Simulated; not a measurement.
# S8Mo6Yb, PBE: a self-consistent calculation at fixed positions

Program: an electronic-structure code (development build), plane waves with its own PAW datasets. The cell is disordered. It was generated, and needn't be a real material.

## Input

Lengths are in Å, energies in eV and positions fractional. Keys for the starting density, mixing and convergence are left out.

```yaml
crystal:
  lattice:
    - [6.116234, -0.429859, -0.150851]
    - [-0.053346, 6.50423, 0.294347]
    - [-0.574679, 0.063437, 7.41625]
  atoms:
    - { symbol: S, position: [0.195611, 0.690519, 0.090027] }
    - { symbol: S, position: [0.400679, 0.230038, 0.867499] }
    - { symbol: S, position: [0.995966, 0.598329, 0.568435] }
    - { symbol: S, position: [0.23445, 0.910146, 0.726689] }
    - { symbol: S, position: [0.438169, 0.161624, 0.186023] }
    - { symbol: S, position: [0.925758, 0.14264, 0.633932] }
    - { symbol: S, position: [0.269063, 0.559757, 0.814155] }
    - { symbol: S, position: [0.807353, 0.673051, 0.245561] }
    - { symbol: Mo, position: [0.031166, 0.05313, 0.987577] }
    - { symbol: Mo, position: [0.500654, 0.361493, 0.535892] }
    - { symbol: Mo, position: [0.640769, 0.80755, 0.59282] }
    - { symbol: Mo, position: [0.568002, 0.875276, 0.982979] }
    - { symbol: Mo, position: [0.155116, 0.919548, 0.370142] }
    - { symbol: Mo, position: [0.073463, 0.36406, 0.30017] }
    - { symbol: Yb, position: [0.812108, 0.480035, 0.903799] }
kpoints:
  mp_grid: { grid: [3, 3, 3], shift: [0.0, 0.0, 0.0] }
magnetization:
  spin_polarized: false
scf:
  occupations: { method: methfessel_paxton, width: 0.0331 }
  lower_state_search: "off"
hamiltonian:
  pseudopotentials: { kind: paw }
  xc: pbe
basis:
  ecutwfc: 420
```

## Result

- Free energy: -50738.4454 eV per cell, -3382.5630 eV per atom (its zero depends on the PAW datasets)
- Energy extrapolated to zero smearing: -50738.4456 eV per cell
- Valence electrons: 156
- k-points at the start of the run: 14
- Spin: not polarised

Electrons near each atom are the smooth valence density's integral over a sphere (radii in Å: S 1.32, Mo 1.40, Yb 1.40). The spheres may overlap, only waves up to 11 Å⁻¹ are summed, and the values aren't ionic charges.

| Atom | Electrons |
|---|---|
| S 1 | 5.40 |
| S 2 | 5.46 |
| S 3 | 5.36 |
| S 4 | 5.41 |
| S 5 | 5.25 |
| S 6 | 5.21 |
| S 7 | 5.40 |
| S 8 | 5.28 |
| Mo 9 | 12.34 |
| Mo 10 | 12.17 |
| Mo 11 | 12.20 |
| Mo 12 | 12.37 |
| Mo 13 | 12.33 |
| Mo 14 | 12.26 |
| Yb 15 | 22.06 |

Long-wave Fourier components of the smooth valence density, as the integral over the cell of the density times exp(-iG·r), in electrons:

| h k l | d, Å | Re | Im |
|---|---|---|---|
| 0 0 1 | 7.392 | 11.3 | 10.6 |
| 0 1 0 | 6.484 | -4.63 | 4.01 |
| 1 0 0 | 6.084 | 10.9 | 4.56 |
| 0 1 1 | 4.991 | -3.33 | -7.81 |
| 1 0 -1 | 4.942 | 25.0 | 22.8 |
| 0 1 -1 | 4.766 | 3.17 | 7.76 |
| 1 -1 0 | 4.611 | 1.96 | -13.9 |
| 1 0 1 | 4.486 | -10.7 | -1.60 |
| 1 1 0 | 4.281 | -11.4 | -23.2 |
| 1 -1 -1 | 4.116 | -13.3 | -0.34 |
| 1 1 -1 | 3.768 | -11.3 | -20.9 |
| 1 -1 1 | 3.736 | -9.21 | -2.31 |
| 0 0 2 | 3.696 | 19.9 | 15.7 |
| 1 1 1 | 3.644 | -0.48 | -14.5 |

This state isn't known to be the ground state.
